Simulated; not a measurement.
# F6TiAg, r2SCAN: a self-consistent calculation at fixed positions

Program: an electronic-structure code (development build), plane waves with its own PAW datasets. The cell matches entry 1509334 of the Crystallography Open Database, at 0.993 times its volume per atom.

## Input

Lengths are in Å, energies in eV and positions fractional. Keys for the starting density, mixing and convergence are left out.

```yaml
crystal:
  lattice:
    - [5.1472689, 0.0, 0.0]
    - [-2.45416993, 4.52566635, 0.0]
    - [-0.12546967, -2.98963552, 4.80554411]
  atoms:
    - { symbol: F, position: [0.5802, 0.4397, 0.7236] }
    - { symbol: F, position: [0.4198, 0.5603, 0.2764] }
    - { symbol: Ti, position: [0.5, 0.0, 0.5] }
    - { symbol: F, position: [0.2685, 0.8775, 0.7277] }
    - { symbol: F, position: [0.7315, 0.1225, 0.2723] }
    - { symbol: F, position: [0.8632, 0.1258, 0.7329] }
    - { symbol: F, position: [0.1368, 0.8742, 0.2671] }
    - { symbol: Ag, position: [0.0, 0.0, 0.0] }
kpoints:
  mp_grid: { grid: [4, 5, 4], shift: [0.0, 0.0, 0.0] }
magnetization:
  spin_polarized: true
scf:
  occupations: { method: fermi_dirac }
hamiltonian:
  pseudopotentials: { kind: paw }
  xc: r2scan
basis:
  ecutwfc: 500
```

## Result

- Free energy: -14971.5092 eV per cell, -1871.4387 eV per atom (its zero depends on the PAW datasets)
- Energy extrapolated to zero smearing: -14971.4914 eV per cell
- Valence electrons: 73
- k-points at the start of the run: 42
- Spin: collinear
- Total spin moment of the cell: about 1.0 μB

Electrons near each atom are the smooth valence density's integral over a sphere (radii in Å: F 0.96, Ti 1.40, Ag 1.40). The spheres may overlap, only waves up to 11 Å⁻¹ are summed, and the values aren't ionic charges. The spin moments are the program's own, from other spheres that don't overlap.

| Atom | Electrons | Spin moment, μB |
|---|---|---|
| F 1 | 6.75 | 0.01 |
| F 2 | 6.75 | 0.01 |
| Ti 3 | 12.29 | 0.00 |
| F 4 | 6.74 | 0.06 |
| F 5 | 6.74 | 0.06 |
| F 6 | 6.74 | 0.09 |
| F 7 | 6.74 | 0.09 |
| Ag 8 | 17.80 | 0.62 |

Long-wave Fourier components of the smooth valence density, as the integral over the cell of the density times exp(-iG·r), in electrons:

| h k l | d, Å | Re | Im |
|---|---|---|---|
| 0 0 1 | 4.806 | 1.20 | 0.00 |
| 0 1 -1 | 4.311 | 1.27 | 0.00 |
| 1 0 0 | 4.310 | 2.04 | 0.00 |
| 1 -1 0 | 4.242 | 3.62 | 0.00 |
| 0 1 0 | 3.843 | 28.5 | 0.00 |
| 1 0 -1 | 3.842 | 26.6 | 0.00 |
| 1 -1 1 | 3.751 | 27.3 | 0.00 |
| 0 1 -2 | 2.812 | 14.2 | 0.00 |
| 1 0 1 | 2.811 | 17.0 | 0.00 |
| 1 -1 -1 | 2.809 | 14.5 | 0.00 |
| 1 1 -1 | 2.633 | 5.56 | 0.00 |
| 1 -2 1 | 2.573 | 3.45 | 0.00 |
| 2 -1 0 | 2.573 | 2.16 | 0.00 |
| 0 1 1 | 2.438 | 8.11 | 0.00 |

This state isn't known to be the ground state.
